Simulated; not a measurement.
# Sc2Pd4FeH, r2SCAN: a self-consistent calculation at fixed positions

Program: an electronic-structure code (development build), plane waves with its own PAW datasets. The cell is a crystal's, with a point defect. It was generated, and needn't be a real material.

## Input

Lengths are in Å, energies in eV and positions fractional. Keys for the starting density, mixing and convergence are left out.

```yaml
crystal:
  lattice:
    - [-2.918141, 0.021481, 3.025239]
    - [2.9169, -0.09215, 3.023999]
    - [-0.113631, 6.312779, -0.070669]
  atoms:
    - { symbol: Sc, position: [0.997096, 0.986278, 0.489427] }
    - { symbol: Sc, position: [0.509203, 0.517838, 0.011289] }
    - { symbol: Pd, position: [0.990987, 0.499554, 0.264611] }
    - { symbol: Pd, position: [0.514328, 0.993618, 0.75164] }
    - { symbol: Pd, position: [0.008748, 0.494109, 0.751832] }
    - { symbol: Pd, position: [0.518801, 0.010055, 0.255923] }
    - { symbol: Fe, position: [0.996671, 0.015824, 0.016505] }
    - { symbol: H, position: [0.510437, 0.506861, 0.496758] }
kpoints:
  mp_grid: { grid: [4, 4, 3], shift: [0.5, 0.0, 0.5] }
magnetization:
  spin_polarized: false
scf:
  occupations: { method: fermi_dirac, width: 0.0238 }
  lower_state_search: "off"
hamiltonian:
  pseudopotentials: { kind: paw }
  xc: r2scan
basis:
  ecutwfc: 500
```

## Result

- Free energy: -36726.2341 eV per cell, -4590.7793 eV per atom (its zero depends on the PAW datasets)
- Energy extrapolated to zero smearing: -36726.2257 eV per cell
- Valence electrons: 111
- k-points at the start of the run: 24
- Spin: not polarised

Electrons near each atom are the smooth valence density's integral over a sphere (radii in Å: Sc 1.40, Pd 1.40, Fe 1.40, H 0.66). The spheres may overlap, only waves up to 11 Å⁻¹ are summed, and the values aren't ionic charges.

| Atom | Electrons |
|---|---|
| Sc 1 | 9.93 |
| Sc 2 | 9.91 |
| Pd 3 | 17.57 |
| Pd 4 | 17.45 |
| Pd 5 | 17.45 |
| Pd 6 | 17.58 |
| Fe 7 | 15.77 |
| H 8 | 0.48 |

Long-wave Fourier components of the smooth valence density, as its integral over the cell times exp(-iG·r), in electrons:

| h k l | d, Å | Re | Im |
|---|---|---|---|
| 0 0 1 | 6.308 | 12.1 | -2.74 |
| 1 0 0 | 4.200 | 12.6 | 3.96 |
| 0 1 0 | 4.196 | 12.4 | -0.60 |
| 0 1 -1 | 3.565 | 0.43 | 0.23 |
| 1 0 1 | 3.514 | 0.05 | -0.87 |
| 1 0 -1 | 3.478 | -3.65 | 1.61 |
| 0 1 1 | 3.427 | -1.23 | -2.28 |
| 0 0 2 | 3.154 | -23.1 | 1.18 |
| 1 1 0 | 3.024 | -22.0 | 0.84 |
| 1 -1 0 | 2.916 | -21.3 | 3.83 |
| 1 1 -1 | 2.752 | 10.8 | -0.21 |
| 1 1 1 | 2.703 | 11.6 | -4.49 |
| 1 -1 1 | 2.686 | 8.87 | 0.19 |
| 1 -1 -1 | 2.610 | 13.0 | 3.80 |

This state isn't known to be the ground state.
